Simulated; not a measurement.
# Hg4Sr4O2, PBE: a self-consistent calculation at fixed positions

Program: an electronic-structure code (development build), plane waves with its own PAW datasets. The cell is a known structure type with other elements put in, then strained and with its atoms displaced. It was generated, and needn't be a real material.

## Input

Lengths are in Å, energies in eV and positions fractional. Keys for the starting density, mixing and convergence are left out.

```yaml
crystal:
  lattice:
    - [0.014682, 0.036754, 5.941249]
    - [7.203482, -0.019988, 0.016808]
    - [3.576932, 5.929569, -2.925451]
  atoms:
    - { symbol: Hg, position: [0.844933, 0.314773, 0.709927] }
    - { symbol: Hg, position: [0.167159, 0.695003, 0.320531] }
    - { symbol: Hg, position: [0.665252, 0.994379, 0.290159] }
    - { symbol: Hg, position: [0.385259, 0.969286, 0.723302] }
    - { symbol: Sr, position: [0.557815, 0.584564, 0.180202] }
    - { symbol: Sr, position: [0.440796, 0.403344, 0.819883] }
    - { symbol: Sr, position: [0.887773, 0.807757, 0.827356] }
    - { symbol: Sr, position: [0.115781, 0.207099, 0.192354] }
    - { symbol: O, position: [0.224122, 0.527166, 0.992707] }
    - { symbol: O, position: [0.750618, 0.50337, 0.017578] }
kpoints:
  mp_grid: { grid: [4, 3, 3], shift: [0.0, 0.5, 0.5] }
magnetization:
  spin_polarized: false
scf:
  occupations: { method: fermi_dirac }
  lower_state_search: "off"
hamiltonian:
  pseudopotentials: { kind: paw }
  xc: pbe
basis:
  ecutwfc: 420
```

## Result

- Free energy: -70570.8869 eV per cell, -7057.0887 eV per atom (its zero depends on the PAW datasets)
- Energy extrapolated to zero smearing: -70570.8145 eV per cell
- Valence electrons: 132
- k-points at the start of the run: 19
- Spin: not polarised

Electrons near each atom are the smooth valence density's integral over a sphere (radii in Å: Hg 1.40, Sr 1.40, O 0.95). The spheres may overlap, only waves up to 11 Å⁻¹ are summed, and the values aren't ionic charges.

| Atom | Electrons |
|---|---|
| Hg 1 | 18.61 |
| Hg 2 | 18.60 |
| Hg 3 | 18.59 |
| Hg 4 | 18.62 |
| Sr 5 | 8.40 |
| Sr 6 | 8.22 |
| Sr 7 | 8.22 |
| Sr 8 | 8.16 |
| O 9 | 5.69 |
| O 10 | 5.69 |

Long-wave Fourier components of the smooth valence density, as its integral over the cell times exp(-iG·r), in electrons:

| h k l | d, Å | Re | Im |
|---|---|---|---|
| 0 1 0 | 6.180 | 2.18 | 4.83 |
| 0 1 1 | 6.149 | 4.04 | -2.35 |
| 0 0 1 | 5.957 | 5.39 | 0.64 |
| 1 0 0 | 5.343 | -5.21 | 2.67 |
| 1 0 -1 | 5.291 | 2.79 | 4.28 |
| 1 1 0 | 4.594 | 3.29 | 0.15 |
| 1 -1 -1 | 4.572 | -0.45 | 5.13 |
| 1 -1 0 | 3.651 | -28.3 | 5.32 |
| 1 1 1 | 3.648 | 24.4 | -3.79 |
| 1 1 -1 | 3.628 | -27.4 | -0.15 |
| 1 -1 -2 | 3.604 | 24.6 | -3.01 |
| 0 2 1 | 3.602 | -28.2 | -1.49 |
| 0 1 -1 | 3.486 | -32.8 | -1.55 |
| 0 1 2 | 3.470 | -42.3 | 4.88 |

This state isn't known to be the ground state.
